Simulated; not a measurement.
# SSiC3OH8, r2SCAN: a self-consistent calculation at fixed positions

Program: an electronic-structure code (development build), plane waves with its own PAW datasets. The system is an isolated atom, molecule or cluster in a periodic box.

## Input

Lengths are in Å, energies in eV and positions fractional. Keys for the starting density, mixing and convergence are left out.

```yaml
crystal:
  lattice:
    - [13.518042, 0.0, 0.0]
    - [0.0, 10.687851, 0.0]
    - [0.0, 0.0, 12.198252]
  atoms:
    - { symbol: S, position: [0.59499138, 0.596853442, 0.625077077] }
    - { symbol: Si, position: [0.633363824, 0.399161293, 0.637306154] }
    - { symbol: C, position: [0.546044631, 0.590288224, 0.483887679] }
    - { symbol: C, position: [0.452306668, 0.625041573, 0.467322585] }
    - { symbol: O, position: [0.406348616, 0.6193545, 0.363920299] }
    - { symbol: C, position: [0.320614153, 0.55257319, 0.367625862] }
    - { symbol: H, position: [0.569070871, 0.343535565, 0.70273567] }
    - { symbol: H, position: [0.731758116, 0.383302181, 0.66157415] }
    - { symbol: H, position: [0.617226457, 0.339273556, 0.531088687] }
    - { symbol: H, position: [0.589514047, 0.56120592, 0.419536515] }
    - { symbol: H, position: [0.409813179, 0.660726444, 0.535167102] }
    - { symbol: H, position: [0.290522328, 0.554372457, 0.29726433] }
    - { symbol: H, position: [0.336778741, 0.464437845, 0.394983909] }
    - { symbol: H, position: [0.268241884, 0.605588145, 0.425004248] }
kpoints:
  mp_grid: { grid: [1, 1, 1], shift: [0.0, 0.0, 0.0] }
magnetization:
  spin_polarized: false
scf:
  occupations: { method: gaussian, width: 0.0111 }
  lower_state_search: "off"
hamiltonian:
  pseudopotentials: { kind: paw }
  xc: r2scan
basis:
  ecutwfc: 500
```

## Result

- Free energy: -2993.5723 eV per cell, -213.8266 eV per atom (its zero depends on the PAW datasets)
- Energy extrapolated to zero smearing: -2993.5723 eV per cell
- Valence electrons: 36
- k-points at the start of the run: 1
- Spin: not polarised

Electrons near each atom are the smooth valence density's integral over a sphere (radii in Å: S 1.32, Si 1.40, C 1.06, O 0.95, H 0.66). The spheres may overlap, only waves up to 11 Å⁻¹ are summed, and the values aren't ionic charges.

| Atom | Electrons |
|---|---|
| S 1 | 5.52 |
| Si 2 | 4.29 |
| C 3 | 4.52 |
| C 4 | 4.78 |
| O 5 | 6.05 |
| C 6 | 5.11 |
| H 7 | 0.84 |
| H 8 | 0.80 |
| H 9 | 0.75 |
| H 10 | 0.95 |
| H 11 | 0.89 |
| H 12 | 1.09 |
| H 13 | 0.98 |
| H 14 | 0.83 |

Long-wave Fourier components of the smooth valence density, as its integral over the cell times exp(-iG·r), in electrons:

| h k l | d, Å | Re | Im |
|---|---|---|---|
| 1 0 0 | 13.518 | -25.6 | -1.46 |
| 0 0 1 | 12.198 | -26.0 | -1.89 |
| 0 1 0 | 10.688 | -27.1 | 10.8 |
| 1 0 1 | 9.056 | 7.16 | 1.78 |
| 1 0 -1 | 9.056 | 31.0 | 0.32 |
| 1 1 0 | 8.384 | 24.5 | -7.33 |
| 1 -1 0 | 8.384 | 13.3 | 10.9 |
| 0 1 1 | 8.039 | 25.3 | -6.70 |
| 0 1 -1 | 8.039 | 13.7 | -11.2 |
| 1 1 1 | 6.909 | -12.0 | 3.57 |
| 1 1 -1 | 6.909 | -23.4 | 9.43 |
| 1 -1 1 | 6.909 | 2.39 | -7.68 |
| 1 -1 -1 | 6.909 | -23.4 | -9.86 |
| 2 0 0 | 6.759 | 6.02 | -0.10 |

This state isn't known to be the ground state.
